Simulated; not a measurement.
# HoH2, r2SCAN with spin-orbit coupling: a self-consistent calculation at fixed positions

Program: an electronic-structure code (development build), plane waves with its own PAW datasets. The cell matches entry 9009018 of the Crystallography Open Database, at 1.008 times its volume per atom.

## Input

Lengths are in Å, energies in eV and positions fractional. Keys for the starting density, mixing and convergence are left out.

```yaml
crystal:
  lattice:
    - [0.0, 2.589553, 2.589553]
    - [2.589553, 0.0, 2.589553]
    - [2.589553, 2.589553, 0.0]
  atoms:
    - { symbol: Ho, position: [0.0, 0.0, 0.0], spin: 4, spin_axis: [-0.07955, 0.68825, 0.7211] }
    - { symbol: H, position: [0.25, 0.25, 0.25] }
    - { symbol: H, position: [0.75, 0.75, 0.75] }
kpoints:
  mp_grid: { grid: [6, 6, 6], shift: [0.0, 0.0, 0.0] }
magnetization:
  noncollinear: true
  spin_orbit: true
scf:
  occupations: { method: gaussian, width: 0.1028 }
hamiltonian:
  pseudopotentials: { kind: paw_fr }
  xc: r2scan
basis:
  ecutwfc: 500
```

## Result

- Free energy: -11345.1267 eV per cell, -3781.7089 eV per atom (its zero depends on the PAW datasets)
- Energy extrapolated to zero smearing: -11345.1244 eV per cell
- Valence electrons: 23
- k-points at the start of the run: 112
- Spin: spinor wavefunctions
- Total spin moment of the cell: about (-0.3, 2.7, 2.8) μB

Electrons near each atom are the smooth valence density's integral over a sphere (radii in Å: Ho 1.40, H 0.66). The spheres may overlap, only waves up to 11 Å⁻¹ are summed, and the values aren't ionic charges. The spin moments are the program's own, under a smooth weight round each atom that overlaps its neighbours', so an atom can show some of a neighbour's spin and they needn't add up to the total.

| Atom | Electrons | Spin moment (x, y, z), μB |
|---|---|---|
| Ho 1 | 18.78 | -0.30, 2.59, 2.71 |
| H 2 | 0.71 | -0.01, 0.10, 0.10 |
| H 3 | 0.71 | -0.01, 0.10, 0.10 |

Long-wave Fourier components of the smooth valence density, as its integral over the cell times exp(-iG·r), in electrons:

| h k l | d, Å | Re | Im |
|---|---|---|---|
| 0 0 1 | 2.990 | 13.3 | 0.00 |
| 0 1 0 | 2.990 | 13.3 | 0.00 |
| 1 0 0 | 2.990 | 13.3 | 0.00 |
| 1 1 1 | 2.990 | 13.3 | 0.00 |
| 0 1 1 | 2.590 | 10.7 | 0.00 |
| 1 0 1 | 2.590 | 10.7 | 0.00 |
| 1 1 0 | 2.590 | 10.7 | 0.00 |
| 0 1 -1 | 1.831 | 9.17 | 0.00 |
| 1 0 -1 | 1.831 | 9.17 | 0.00 |
| 1 1 2 | 1.831 | 9.17 | 0.00 |
| 1 2 1 | 1.831 | 9.17 | 0.00 |
| 1 -1 0 | 1.831 | 9.17 | 0.00 |
| 2 1 1 | 1.831 | 9.17 | 0.00 |
| 0 1 2 | 1.562 | 6.41 | 0.00 |

This state isn't known to be the ground state. An open f shell has many self-consistent states, and a run often ends in a higher one.
